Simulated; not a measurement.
# Mo2V2As2, PBE with spin-orbit coupling: a self-consistent calculation at fixed positions

Program: an electronic-structure code (development build), plane waves with its own PAW datasets. The cell is a known structure type with other elements put in, at an estimated volume. It was generated, and needn't be a real material.

## Input

Lengths are in Å, energies in eV and positions fractional. Keys for the starting density, mixing and convergence are left out.

```yaml
crystal:
  lattice:
    - [3.780256, 0.0, 0.0]
    - [0.0, 3.780256, 0.0]
    - [0.0, 0.0, 6.584471]
  atoms:
    - { symbol: Mo, position: [0.0, 0.5, 0.351], spin: 2, spin_axis: [-0.02979, -0.08604, -0.99585] }
    - { symbol: Mo, position: [0.5, 0.0, 0.649], spin: 2, spin_axis: [0.91331, -0.36937, 0.17155] }
    - { symbol: V, position: [0.0, 0.0, 0.0], spin: 2, spin_axis: [-0.29448, 0.79532, -0.52986] }
    - { symbol: V, position: [0.5, 0.5, 0.0], spin: 2, spin_axis: [-0.81956, -0.00411, -0.57299] }
    - { symbol: As, position: [0.0, 0.5, 0.727] }
    - { symbol: As, position: [0.5, 0.0, 0.273] }
kpoints:
  mp_grid: { grid: [5, 5, 3], shift: [0.5, 0.5, 0.0] }
magnetization:
  noncollinear: true
  spin_orbit: true
scf:
  occupations: { method: cold, width: 0.1382 }
hamiltonian:
  pseudopotentials: { kind: paw_fr }
  xc: pbe
basis:
  ecutwfc: 420
```

## Result

- Free energy: -25452.7958 eV per cell, -4242.1326 eV per atom (its zero depends on the PAW datasets)
- Energy extrapolated to zero smearing: -25452.7968 eV per cell
- Valence electrons: 84
- k-points at the start of the run: 75
- Spin: spinor wavefunctions
- Total spin moment of the cell: about (0.0, 0.0, -1.0) μB

Electrons near each atom are the smooth valence density's integral over a sphere (radii in Å: Mo 1.40, V 1.40, As 1.40). The spheres may overlap, only waves up to 11 Å⁻¹ are summed, and the values aren't ionic charges. The spin moments are the program's own, under a smooth weight round each atom that overlaps its neighbours', so an atom can show some of a neighbour's spin and they needn't add up to the total.

| Atom | Electrons | Spin moment (x, y, z), μB |
|---|---|---|
| Mo 1 | 12.58 | -0.01, 0.01, -0.30 |
| Mo 2 | 12.58 | -0.01, 0.01, -0.30 |
| V 3 | 12.39 | 0.00, 0.00, -0.07 |
| V 4 | 12.39 | 0.00, 0.00, -0.07 |
| As 5 | 14.53 | 0.00, 0.00, -0.02 |
| As 6 | 14.53 | 0.00, 0.00, -0.02 |

Long-wave Fourier components of the smooth valence density, as its integral over the cell times exp(-iG·r), in electrons:

| h k l | d, Å | Re | Im |
|---|---|---|---|
| 0 0 1 | 6.585 | 5.04 | 0.00 |
| 0 0 2 | 3.292 | -7.54 | 0.00 |
| 0 1 1 | 3.278 | 0.00 | -7.41 |
| 0 1 -1 | 3.278 | 0.00 | 7.41 |
| 1 0 1 | 3.278 | 0.00 | 7.41 |
| 1 0 -1 | 3.278 | 0.00 | -7.41 |
| 1 1 0 | 2.673 | -16.9 | 0.00 |
| 1 -1 0 | 2.673 | -16.9 | 0.00 |
| 0 1 2 | 2.483 | 0.00 | -6.59 |
| 0 1 -2 | 2.483 | 0.00 | 6.59 |
| 1 0 2 | 2.483 | 0.00 | 6.59 |
| 1 0 -2 | 2.483 | 0.00 | -6.59 |
| 1 1 1 | 2.477 | 24.0 | 0.00 |
| 1 1 -1 | 2.477 | 24.0 | 0.00 |

This state isn't known to be the ground state.
